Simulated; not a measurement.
# Cl7Be4, r2SCAN: a self-consistent calculation at fixed positions

Program: an electronic-structure code (development build), plane waves with its own PAW datasets. The cell is a crystal's, with a point defect. It was generated, and needn't be a real material.

## Input

Lengths are in Å, energies in eV and positions fractional. Keys for the starting density, mixing and convergence are left out.

```yaml
crystal:
  lattice:
    - [2.450945, 5.003719, 7.557646]
    - [5.072733, 0.024692, -0.073022]
    - [2.595386, 4.927388, -2.520158]
  atoms:
    - { symbol: Cl, position: [0.548459, 0.098266, 0.690226] }
    - { symbol: Cl, position: [0.436725, 0.907376, 0.339236] }
    - { symbol: Cl, position: [0.912819, 0.894343, 0.878546] }
    - { symbol: Cl, position: [0.214109, 0.33512, 0.589596] }
    - { symbol: Cl, position: [0.686503, 0.325652, 0.084306] }
    - { symbol: Cl, position: [0.297828, 0.708082, 0.910338] }
    - { symbol: Cl, position: [0.78515, 0.690346, 0.425679] }
    - { symbol: Be, position: [0.121688, 0.011815, 0.890218] }
    - { symbol: Be, position: [0.637028, 0.967536, 0.43502] }
    - { symbol: Be, position: [0.377504, 0.953343, 0.610938] }
    - { symbol: Be, position: [0.889777, 0.028377, 0.102082] }
kpoints:
  mp_grid: { grid: [2, 4, 4], shift: [0.5, 0.5, 0.0] }
magnetization:
  spin_polarized: false
scf:
  occupations: { method: fermi_dirac }
  lower_state_search: "off"
hamiltonian:
  pseudopotentials: { kind: paw }
  xc: r2scan
basis:
  ecutwfc: 500
```

## Result

- Free energy: -7970.2339 eV per cell, -724.5667 eV per atom (its zero depends on the PAW datasets)
- Energy extrapolated to zero smearing: -7970.1658 eV per cell
- Valence electrons: 57
- k-points at the start of the run: 16
- Spin: not polarised

Electrons near each atom are the smooth valence density's integral over a sphere (radii in Å: Cl 1.28, Be 1.31). The spheres may overlap, only waves up to 11 Å⁻¹ are summed, and the values aren't ionic charges.

| Atom | Electrons |
|---|---|
| Cl 1 | 6.35 |
| Cl 2 | 6.42 |
| Cl 3 | 6.39 |
| Cl 4 | 6.31 |
| Cl 5 | 6.29 |
| Cl 6 | 6.43 |
| Cl 7 | 6.43 |
| Be 8 | 2.16 |
| Be 9 | 3.10 |
| Be 10 | 3.36 |
| Be 11 | 2.63 |

Long-wave Fourier components of the smooth valence density, as its integral over the cell times exp(-iG·r), in electrons:

| h k l | d, Å | Re | Im |
|---|---|---|---|
| 1 0 0 | 9.027 | -8.04 | 2.65 |
| 0 0 1 | 5.470 | -1.34 | 5.36 |
| 1 0 1 | 4.934 | 12.4 | 4.83 |
| 1 1 1 | 4.528 | 13.5 | 3.53 |
| 2 0 0 | 4.514 | -6.90 | 4.42 |
| 0 1 0 | 4.492 | 8.37 | 3.91 |
| 0 1 1 | 4.466 | 2.12 | 4.21 |
| 1 0 -1 | 4.459 | -1.68 | -0.52 |
| 1 1 0 | 4.353 | -3.64 | 4.19 |
| 1 -1 0 | 3.757 | -3.94 | -1.11 |
| 2 1 1 | 3.728 | 0.94 | 2.95 |
| 2 0 1 | 3.694 | 1.21 | 2.94 |
| 1 -1 -1 | 3.626 | -0.53 | -3.77 |
| 2 1 0 | 3.523 | -1.16 | 4.34 |

This state isn't known to be the ground state.
